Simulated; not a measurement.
# Ba2BO6Fe, PBE: a self-consistent calculation at fixed positions

Program: an electronic-structure code (development build), plane waves with its own PAW datasets. The cell is a known structure type with other elements put in, at an estimated volume. It was generated, and needn't be a real material.

## Input

Lengths are in Å, energies in eV and positions fractional. Keys for the starting density, mixing and convergence are left out.

```yaml
crystal:
  lattice:
    - [0.0, 3.946914, 3.946914]
    - [3.946914, 0.0, 3.946914]
    - [3.946914, 3.946914, 0.0]
  atoms:
    - { symbol: Ba, position: [0.25, 0.25, 0.25] }
    - { symbol: Ba, position: [0.75, 0.75, 0.75] }
    - { symbol: B, position: [0.0, 0.0, 0.0] }
    - { symbol: O, position: [0.7682, 0.2318, 0.2318] }
    - { symbol: O, position: [0.2318, 0.7682, 0.2318] }
    - { symbol: O, position: [0.2318, 0.7682, 0.7682] }
    - { symbol: O, position: [0.7682, 0.2318, 0.7682] }
    - { symbol: O, position: [0.2318, 0.2318, 0.7682] }
    - { symbol: O, position: [0.7682, 0.7682, 0.2318] }
    - { symbol: Fe, position: [0.5, 0.5, 0.5] }
kpoints:
  mp_grid: { grid: [4, 4, 4], shift: [0.0, 0.0, 0.0] }
magnetization:
  spin_polarized: false
scf:
  occupations: { method: fermi_dirac }
  lower_state_search: "off"
hamiltonian:
  pseudopotentials: { kind: paw }
  xc: pbe
basis:
  ecutwfc: 420
```

## Result

- Free energy: -19939.5784 eV per cell, -1993.9578 eV per atom (its zero depends on the PAW datasets)
- Energy extrapolated to zero smearing: -19939.4157 eV per cell
- Valence electrons: 75
- k-points at the start of the run: 8
- Spin: not polarised

Electrons near each atom are the smooth valence density's integral over a sphere (radii in Å: Ba 1.40, B 1.15, O 0.95, Fe 1.40). The spheres may overlap, only waves up to 11 Å⁻¹ are summed, and the values aren't ionic charges.

| Atom | Electrons |
|---|---|
| Ba 1 | 7.45 |
| Ba 2 | 7.45 |
| B 3 | 2.62 |
| O 4 | 5.55 |
| O 5 | 5.55 |
| O 6 | 5.55 |
| O 7 | 5.55 |
| O 8 | 5.55 |
| O 9 | 5.55 |
| Fe 10 | 15.48 |

Long-wave Fourier components of the smooth valence density, as its integral over the cell times exp(-iG·r), in electrons:

| h k l | d, Å | Re | Im |
|---|---|---|---|
| 0 0 1 | 4.558 | -7.91 | 0.00 |
| 0 1 0 | 4.558 | -7.91 | 0.00 |
| 1 0 0 | 4.558 | -7.91 | 0.00 |
| 1 1 1 | 4.558 | -7.91 | 0.00 |
| 0 1 1 | 3.947 | 14.3 | 0.00 |
| 1 0 1 | 3.947 | 14.3 | 0.00 |
| 1 1 0 | 3.947 | 14.3 | 0.00 |
| 0 1 -1 | 2.791 | 9.57 | 0.00 |
| 1 0 -1 | 2.791 | 9.57 | 0.00 |
| 1 1 2 | 2.791 | 9.57 | 0.00 |
| 1 2 1 | 2.791 | 9.57 | 0.00 |
| 1 -1 0 | 2.791 | 9.57 | 0.00 |
| 2 1 1 | 2.791 | 9.57 | 0.00 |
| 0 1 2 | 2.380 | -9.90 | 0.00 |

This state isn't known to be the ground state.
